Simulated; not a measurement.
# CuC2N2S2Co, PBE: a self-consistent calculation at fixed positions

Program: an electronic-structure code (development build), plane waves with its own PAW datasets. The cell is a crystal's, with a point defect. It was generated, and needn't be a real material.

## Input

Lengths are in Å, energies in eV and positions fractional. Keys for the starting density, mixing and convergence are left out.

```yaml
crystal:
  lattice:
    - [4.165079, 0.012407, 0.002344]
    - [1.782592, 5.532686, -0.025918]
    - [0.561469, 1.14838, 6.372455]
  atoms:
    - { symbol: Cu, position: [0.991321, 0.025027, 0.013637] }
    - { symbol: C, position: [0.22511, 0.528962, 0.778059] }
    - { symbol: C, position: [0.767621, 0.509623, 0.207516] }
    - { symbol: "N", position: [0.857608, 0.271116, 0.162892] }
    - { symbol: "N", position: [0.151205, 0.71435, 0.828007] }
    - { symbol: S, position: [0.336923, 0.224526, 0.702079] }
    - { symbol: S, position: [0.682607, 0.765323, 0.300508] }
    - { symbol: Co, position: [0.451862, 0.200826, 0.353436] }
kpoints:
  mp_grid: { grid: [5, 4, 3], shift: [0.5, 0.5, 0.0] }
magnetization:
  spin_polarized: false
scf:
  occupations: { method: fermi_dirac }
  lower_state_search: "off"
hamiltonian:
  pseudopotentials: { kind: paw }
  xc: pbe
basis:
  ecutwfc: 420
```

## Result

- Free energy: -14819.0865 eV per cell, -1852.3858 eV per atom (its zero depends on the PAW datasets)
- Energy extrapolated to zero smearing: -14818.9325 eV per cell
- Valence electrons: 66
- k-points at the start of the run: 30
- Spin: not polarised

Electrons near each atom are the smooth valence density's integral over a sphere (radii in Å: Cu 1.40, C 1.06, N 1.02, S 1.32, Co 1.39). The spheres may overlap, only waves up to 11 Å⁻¹ are summed, and the values aren't ionic charges.

| Atom | Electrons |
|---|---|
| Cu 1 | 18.57 |
| C 2 | 4.78 |
| C 3 | 4.13 |
| N 4 | 5.03 |
| N 5 | 5.38 |
| S 6 | 5.37 |
| S 7 | 5.63 |
| Co 8 | 16.28 |

Long-wave Fourier components of the smooth valence density, as its integral over the cell times exp(-iG·r), in electrons:

| h k l | d, Å | Re | Im |
|---|---|---|---|
| 0 0 1 | 6.378 | 11.1 | -13.7 |
| 0 1 0 | 5.445 | 14.8 | -16.5 |
| 0 1 1 | 4.546 | 0.34 | 0.64 |
| 1 0 0 | 3.959 | 4.77 | -3.17 |
| 0 1 -1 | 3.828 | 22.0 | 10.2 |
| 1 1 0 | 3.786 | 6.18 | 10.1 |
| 1 1 1 | 3.492 | 21.0 | -3.26 |
| 1 0 1 | 3.411 | 38.0 | 12.0 |
| 1 0 -1 | 3.318 | 14.2 | -5.08 |
| 0 0 2 | 3.189 | -1.10 | 9.47 |
| 1 1 -1 | 3.062 | 24.8 | -13.1 |
| 0 1 2 | 2.985 | 19.5 | 1.28 |
| 1 -1 0 | 2.825 | 11.0 | -9.22 |
| 0 2 0 | 2.722 | -2.79 | -13.2 |

This state isn't known to be the ground state.
